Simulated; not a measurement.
# FeSb2O6, LDA +U: a self-consistent calculation at fixed positions

Program: an electronic-structure code (development build), plane waves with its own PAW datasets. The cell is a known structure type with other elements put in, at an estimated volume. It was generated, and needn't be a real material.

## Input

Lengths are in Å, energies in eV and positions fractional. Keys for the starting density, mixing and convergence are left out.

```yaml
crystal:
  lattice:
    - [5.21229931, 0.0, 0.0]
    - [-2.60614462, 4.51398101, 0.0]
    - [0.0, 0.0, 4.66796258]
  atoms:
    - { symbol: Fe, position: [0.0, 0.0, 0.0] }
    - { symbol: Sb, position: [0.33333, 0.66667, 0.5] }
    - { symbol: Sb, position: [0.66667, 0.33333, 0.5] }
    - { symbol: O, position: [0.3565, 0.0, 0.2677] }
    - { symbol: O, position: [0.0, 0.3565, 0.2677] }
    - { symbol: O, position: [0.6435, 0.6435, 0.2677] }
    - { symbol: O, position: [0.0, 0.6435, 0.7323] }
    - { symbol: O, position: [0.6435, 0.0, 0.7323] }
    - { symbol: O, position: [0.3565, 0.3565, 0.7323] }
kpoints:
  mp_grid: { grid: [4, 4, 4], shift: [0.0, 0.0, 0.5] }
magnetization:
  spin_polarized: true
scf:
  occupations: { method: fermi_dirac, width: 0.0156 }
hamiltonian:
  pseudopotentials: { kind: paw }
  xc: lda
  hubbard:
    projectors: all-electron-ortho-atomic
    sites: [{ species: Fe, l: d, u_eff: 3.16 }]
    double_counting: amf
basis:
  ecutwfc: 420
```

## Result

- Free energy: -20419.8488 eV per cell, -2268.8721 eV per atom (its zero depends on the PAW datasets)
- Energy extrapolated to zero smearing: -20419.8488 eV per cell
- Valence electrons: 82
- k-points at the start of the run: 32 (the crystal's symmetry wasn't imposed)
- Spin: collinear, with every site's spin moment under 0.01 μB

Electrons near each atom are the smooth valence density's integral over a sphere (radii in Å: Fe 1.40, Sb 1.40, O 0.95). The spheres may overlap, only waves up to 11 Å⁻¹ are summed, and the values aren't ionic charges.

| Atom | Electrons |
|---|---|
| Fe 1 | 14.99 |
| Sb 2 | 13.97 |
| Sb 3 | 13.97 |
| O 4 | 5.71 |
| O 5 | 5.71 |
| O 6 | 5.71 |
| O 7 | 5.71 |
| O 8 | 5.71 |
| O 9 | 5.71 |

Eigenvalues of the Hubbard occupation matrices (spin up; spin down):

- Fe 1 3d: 0.09 0.11 0.99 0.99 0.99; 0.09 0.10 0.99 0.99 1.00

Long-wave Fourier components of the smooth valence density, as the integral over the cell of the density times exp(-iG·r), in electrons:

| h k l | d, Å | Re | Im |
|---|---|---|---|
| 0 0 1 | 4.668 | -12.8 | 0.00 |
| 1 0 0 | 4.514 | -0.40 | 0.00 |
| 0 1 0 | 4.514 | -0.41 | 0.00 |
| 1 -1 0 | 4.514 | -0.41 | 0.00 |
| 1 0 1 | 3.245 | 21.1 | 0.00 |
| 1 0 -1 | 3.245 | 21.1 | 0.00 |
| 0 1 1 | 3.245 | 21.1 | 0.00 |
| 0 1 -1 | 3.245 | 21.1 | 0.00 |
| 1 -1 1 | 3.245 | 21.1 | 0.00 |
| 1 -1 -1 | 3.245 | 21.1 | 0.00 |
| 1 1 0 | 2.606 | 14.0 | 0.00 |
| 2 -1 0 | 2.606 | 14.0 | 0.00 |
| 1 -2 0 | 2.606 | 14.0 | 0.00 |
| 0 0 2 | 2.334 | 2.78 | 0.00 |

This state isn't known to be the ground state.
